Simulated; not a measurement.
# YRu2Si2, a composed functional: a self-consistent calculation at fixed positions

Program: an electronic-structure code (development build), plane waves with its own PAW datasets. The cell matches entry 1538179 of the Crystallography Open Database, at 0.979 times its volume per atom.

## Input

Lengths are in Å, energies in eV and positions fractional. Keys for the starting density, mixing and convergence are left out.

```yaml
crystal:
  lattice:
    - [0.0, 4.125837, 0.0]
    - [4.125837, 0.0, 0.0]
    - [2.062919, 2.062919, -4.734283]
  atoms:
    - { symbol: "Y", position: [0.0, 0.0, 0.0] }
    - { symbol: Ru, position: [0.75, 0.25, 0.5] }
    - { symbol: Ru, position: [0.25, 0.75, 0.5] }
    - { symbol: Si, position: [0.375, 0.375, 0.25] }
    - { symbol: Si, position: [0.625, 0.625, 0.75] }
kpoints:
  mp_grid: { grid: [3, 3, 3], shift: [0, 0, 0] }
magnetization:
  spin_polarized: false
scf:
  occupations: { method: fermi_dirac, width: 0.0535 }
hamiltonian:
  pseudopotentials: { kind: paw }
  xc: { exchange: pbesol, correlation: pbesol, exx: { coeff: 0.258 } }
basis:
  ecutwfc: 420
```

## Result

The hybrid ran on the mesh above. Its free energy and density were then corrected to a 5×5×4 mesh, by adding the change that a PBEsol run showed between the two meshes.

- Free energy: -16742.9052 eV per cell, -3348.5810 eV per atom (its zero depends on the PAW datasets)
- Valence electrons: 51
- k-points at the start of the run: 6
- Spin: not polarised

Electrons near each atom are the smooth valence density's integral over a sphere (radii in Å: Y 1.40, Ru 1.40, Si 1.40). The spheres may overlap, only waves up to 11 Å⁻¹ are summed, and the values aren't ionic charges.

| Atom | Electrons |
|---|---|
| Y 1 | 8.83 |
| Ru 2 | 15.55 |
| Ru 3 | 15.55 |
| Si 4 | 4.05 |
| Si 5 | 4.05 |

Long-wave Fourier components of the smooth valence density, as its integral over the cell times exp(-iG·r), in electrons:

| h k l | d, Å | Re | Im |
|---|---|---|---|
| 0 0 1 | 4.734 | -18.2 | 0.00 |
| 0 1 0 | 3.782 | 4.04 | 0.00 |
| 0 1 1 | 3.782 | 4.04 | 0.00 |
| 1 0 0 | 3.782 | 4.04 | 0.00 |
| 1 0 1 | 3.782 | 4.04 | 0.00 |
| 1 1 1 | 2.917 | -11.9 | 0.00 |
| 1 -1 0 | 2.917 | -11.9 | 0.00 |
| 0 1 2 | 2.507 | 4.91 | 0.00 |
| 0 1 -1 | 2.507 | 4.92 | 0.00 |
| 1 0 2 | 2.507 | 4.91 | 0.00 |
| 1 0 -1 | 2.507 | 4.92 | 0.00 |
| 1 -1 1 | 2.484 | 19.8 | 0.00 |
| 1 -1 -1 | 2.484 | 19.8 | 0.00 |
| 1 1 0 | 2.484 | 19.8 | 0.00 |

This state isn't known to be the ground state.
